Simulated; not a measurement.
# Pb4I4F4Be, a composed functional: a self-consistent calculation at fixed positions

Program: an electronic-structure code (development build), plane waves with its own PAW datasets. The cell is a crystal's, with a point defect. It was generated, and needn't be a real material.

## Input

Lengths are in Å, energies in eV and positions fractional. Keys for the starting density, mixing and convergence are left out.

```yaml
crystal:
  lattice:
    - [8.45463, -0.00204, -0.00745]
    - [-0.00102, 4.223186, -0.00225]
    - [4.219579, -0.005694, 8.780367]
  atoms:
    - { symbol: Pb, position: [0.047151, 0.244473, 0.167074] }
    - { symbol: Pb, position: [0.532125, 0.289591, 0.164332] }
    - { symbol: Pb, position: [0.466568, 0.773731, 0.82832] }
    - { symbol: Pb, position: [0.951956, 0.771323, 0.831519] }
    - { symbol: I, position: [0.291999, 0.261056, 0.67205] }
    - { symbol: I, position: [0.797131, 0.23744, 0.647236] }
    - { symbol: I, position: [0.204114, 0.752989, 0.340624] }
    - { symbol: I, position: [0.721491, 0.724862, 0.321648] }
    - { symbol: F, position: [0.376385, 0.257473, 0.998312] }
    - { symbol: F, position: [0.882927, 0.27425, 0.006157] }
    - { symbol: F, position: [0.122577, 0.771539, 0.009986] }
    - { symbol: F, position: [0.613678, 0.760319, 0.010165] }
    - { symbol: Be, position: [0.278532, 0.262559, 0.417518] }
kpoints:
  mp_grid: { grid: [3, 4, 2], shift: [0.0, 0.5, 0.5] }
magnetization:
  spin_polarized: false
scf:
  occupations: { method: fermi_dirac, width: 0.0144 }
  lower_state_search: "off"
hamiltonian:
  pseudopotentials: { kind: paw }
  xc: { exchange: { b88: 0.35, rpw86: 0.65 }, correlation: lyp }
basis:
  ecutwfc: 420
```

## Result

- Free energy: -81401.0929 eV per cell, -6261.6225 eV per atom (its zero depends on the PAW datasets)
- Energy extrapolated to zero smearing: -81401.0929 eV per cell
- Valence electrons: 154
- k-points at the start of the run: 12
- Spin: not polarised

Electrons near each atom are the smooth valence density's integral over a sphere (radii in Å: Pb 1.40, I 1.40, F 0.96, Be 1.31). The spheres may overlap, only waves up to 11 Å⁻¹ are summed, and the values aren't ionic charges.

| Atom | Electrons |
|---|---|
| Pb 1 | 11.82 |
| Pb 2 | 11.96 |
| Pb 3 | 11.79 |
| Pb 4 | 11.76 |
| I 5 | 15.14 |
| I 6 | 15.12 |
| I 7 | 15.22 |
| I 8 | 15.13 |
| F 9 | 6.68 |
| F 10 | 6.66 |
| F 11 | 6.67 |
| F 12 | 6.67 |
| Be 13 | 1.89 |

Long-wave Fourier components of the smooth valence density, as its integral over the cell times exp(-iG·r), in electrons:

| h k l | d, Å | Re | Im |
|---|---|---|---|
| 0 0 1 | 8.784 | 18.5 | -2.64 |
| 1 0 0 | 7.624 | 1.09 | -1.60 |
| 1 0 1 | 7.613 | -1.91 | -1.00 |
| 1 0 -1 | 4.818 | -2.09 | 1.28 |
| 1 0 2 | 4.810 | 3.64 | 0.49 |
| 0 0 2 | 4.392 | -19.3 | -2.88 |
| 2 0 1 | 4.227 | 3.94 | -0.07 |
| 0 1 0 | 4.223 | -1.08 | -1.17 |
| 2 0 0 | 3.812 | -9.16 | 2.60 |
| 0 1 -1 | 3.808 | -9.13 | -3.95 |
| 2 0 2 | 3.807 | 9.15 | -1.35 |
| 0 1 1 | 3.805 | 10.8 | 6.93 |
| 1 -1 1 | 3.694 | -1.73 | -2.75 |
| 1 1 0 | 3.694 | 0.27 | -0.89 |

This state isn't known to be the ground state.
